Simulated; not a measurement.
# MoF5, PBE0: a self-consistent calculation at fixed positions

Program: an electronic-structure code (development build), plane waves with its own PAW datasets. The cell is a known structure type with other elements put in, then strained and with its atoms displaced. It was generated, and needn't be a real material.

## Input

Lengths are in Å, energies in eV and positions fractional. Keys for the starting density, mixing and convergence are left out.

```yaml
crystal:
  lattice:
    - [-0.04375, -0.149708, 4.161672]
    - [2.944862, -2.95885, 2.158088]
    - [3.206484, 3.176723, -2.221883]
  atoms:
    - { symbol: Mo, position: [0.018381, 0.991203, 0.046546] }
    - { symbol: F, position: [0.134017, 0.196899, 0.373627] }
    - { symbol: F, position: [0.268614, 0.597498, 0.207803] }
    - { symbol: F, position: [0.850672, 0.829951, 0.622039] }
    - { symbol: F, position: [0.748695, 0.395675, 0.83139] }
    - { symbol: F, position: [0.440667, 0.027084, 0.975419] }
kpoints:
  mp_grid: { grid: [3, 3, 3], shift: [0, 0, 0] }
magnetization:
  spin_polarized: false
scf:
  occupations: { method: fermi_dirac }
hamiltonian:
  pseudopotentials: { kind: paw }
  xc: pbe0
basis:
  ecutwfc: 420
```

## Result

The hybrid ran on the mesh above. Its free energy and density were then corrected to a 6×4×4 mesh, by adding the change that a PBE run showed between the two meshes.

- Free energy: -8997.0929 eV per cell, -1499.5155 eV per atom (its zero depends on the PAW datasets)
- Valence electrons: 49
- k-points at the start of the run: 14
- Spin: not polarised

Electrons near each atom are the smooth valence density's integral over a sphere (radii in Å: Mo 1.40, F 0.96). The spheres may overlap, only waves up to 11 Å⁻¹ are summed, and the values aren't ionic charges.

| Atom | Electrons |
|---|---|
| Mo 1 | 13.61 |
| F 2 | 6.82 |
| F 3 | 6.79 |
| F 4 | 6.70 |
| F 5 | 6.73 |
| F 6 | 6.73 |

Long-wave Fourier components of the smooth valence density, as its integral over the cell times exp(-iG·r), in electrons:

| h k l | d, Å | Re | Im |
|---|---|---|---|
| 0 0 1 | 4.437 | 11.4 | -2.38 |
| 0 1 0 | 4.134 | 10.4 | -1.11 |
| 1 1 -1 | 3.528 | 8.06 | 0.50 |
| 1 0 -1 | 3.467 | 14.2 | 0.88 |
| 1 1 0 | 3.413 | 4.78 | -1.71 |
| 1 0 0 | 3.299 | 9.15 | -2.51 |
| 0 1 1 | 3.069 | 5.18 | -1.50 |
| 0 1 -1 | 2.982 | 6.67 | -1.00 |
| 1 0 -2 | 2.383 | -0.03 | 3.53 |
| 1 1 -2 | 2.381 | -17.2 | 1.92 |
| 1 1 1 | 2.276 | 6.53 | -4.80 |
| 1 2 -1 | 2.267 | 5.19 | 1.09 |
| 1 2 0 | 2.254 | -16.9 | 0.96 |
| 1 0 1 | 2.224 | -16.1 | -3.41 |

This state isn't known to be the ground state.
